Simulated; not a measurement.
# Cr2F6Cs2, r2SCAN: a self-consistent calculation at fixed positions

Program: an electronic-structure code (development build), plane waves with its own PAW datasets. The cell is a known structure type with other elements put in, at an estimated volume. It was generated, and needn't be a real material.

## Input

Lengths are in Å, energies in eV and positions fractional. Keys for the starting density, mixing and convergence are left out.

```yaml
crystal:
  lattice:
    - [4.22127928, 0.0, 0.0]
    - [0.0, 4.22127928, 0.0]
    - [0.0, 0.0, 8.44255856]
  atoms:
    - { symbol: Cr, position: [0.0, 0.0, 0.0], spin: 4.0 }
    - { symbol: Cr, position: [0.0, 0.0, 0.5], spin: 4.0 }
    - { symbol: F, position: [0.5, 0.0, 0.0] }
    - { symbol: F, position: [0.5, 0.0, 0.5] }
    - { symbol: F, position: [0.0, 0.5, 0.0] }
    - { symbol: F, position: [0.0, 0.5, 0.5] }
    - { symbol: F, position: [0.0, 0.0, 0.25] }
    - { symbol: F, position: [0.0, 0.0, 0.75] }
    - { symbol: Cs, position: [0.5, 0.5, 0.25] }
    - { symbol: Cs, position: [0.5, 0.5, 0.75] }
kpoints:
  mp_grid: { grid: [4, 4, 2], shift: [0.5, 0.5, 0.5] }
magnetization:
  spin_polarized: true
scf:
  occupations: { method: fermi_dirac, width: 0.0849 }
hamiltonian:
  pseudopotentials: { kind: paw }
  xc: r2scan
basis:
  ecutwfc: 500
```

## Result

- Free energy: -23006.6278 eV per cell, -2300.6628 eV per atom (its zero depends on the PAW datasets)
- Energy extrapolated to zero smearing: -23006.6109 eV per cell
- Valence electrons: 88
- k-points at the start of the run: 3
- Spin: collinear
- Total spin moment of the cell: about 8.0 μB

Electrons near each atom are the smooth valence density's integral over a sphere (radii in Å: Cr 1.40, F 0.96, Cs 1.40). The spheres may overlap, only waves up to 11 Å⁻¹ are summed, and the values aren't ionic charges. The spin moments are the program's own, from other spheres that don't overlap.

| Atom | Electrons | Spin moment, μB |
|---|---|---|
| Cr 1 | 13.18 | 3.30 |
| Cr 2 | 13.18 | 3.30 |
| F 3 | 6.75 | 0.02 |
| F 4 | 6.75 | 0.02 |
| F 5 | 6.75 | 0.02 |
| F 6 | 6.75 | 0.02 |
| F 7 | 6.75 | 0.02 |
| F 8 | 6.75 | 0.02 |
| Cs 9 | 6.74 | 0.00 |
| Cs 10 | 6.74 | 0.00 |

Long-wave Fourier components of the smooth valence density, as the integral over the cell of the density times exp(-iG·r), in electrons:

| h k l | d, Å | Re | Im |
|---|---|---|---|
| 0 0 2 | 4.221 | 24.6 | 0.00 |
| 0 1 0 | 4.221 | 24.6 | 0.00 |
| 1 0 0 | 4.221 | 24.6 | 0.00 |
| 0 1 2 | 2.985 | 13.6 | 0.00 |
| 0 1 -2 | 2.985 | 13.6 | 0.00 |
| 1 0 2 | 2.985 | 13.6 | 0.00 |
| 1 0 -2 | 2.985 | 13.6 | 0.00 |
| 1 1 0 | 2.985 | 13.6 | 0.00 |
| 1 -1 0 | 2.985 | 13.6 | 0.00 |
| 1 1 2 | 2.437 | -16.1 | 0.00 |
| 1 1 -2 | 2.437 | -16.1 | 0.00 |
| 1 -1 2 | 2.437 | -16.1 | 0.00 |
| 1 -1 -2 | 2.437 | -16.1 | 0.00 |
| 0 0 4 | 2.111 | 41.5 | 0.00 |

This state isn't known to be the ground state.
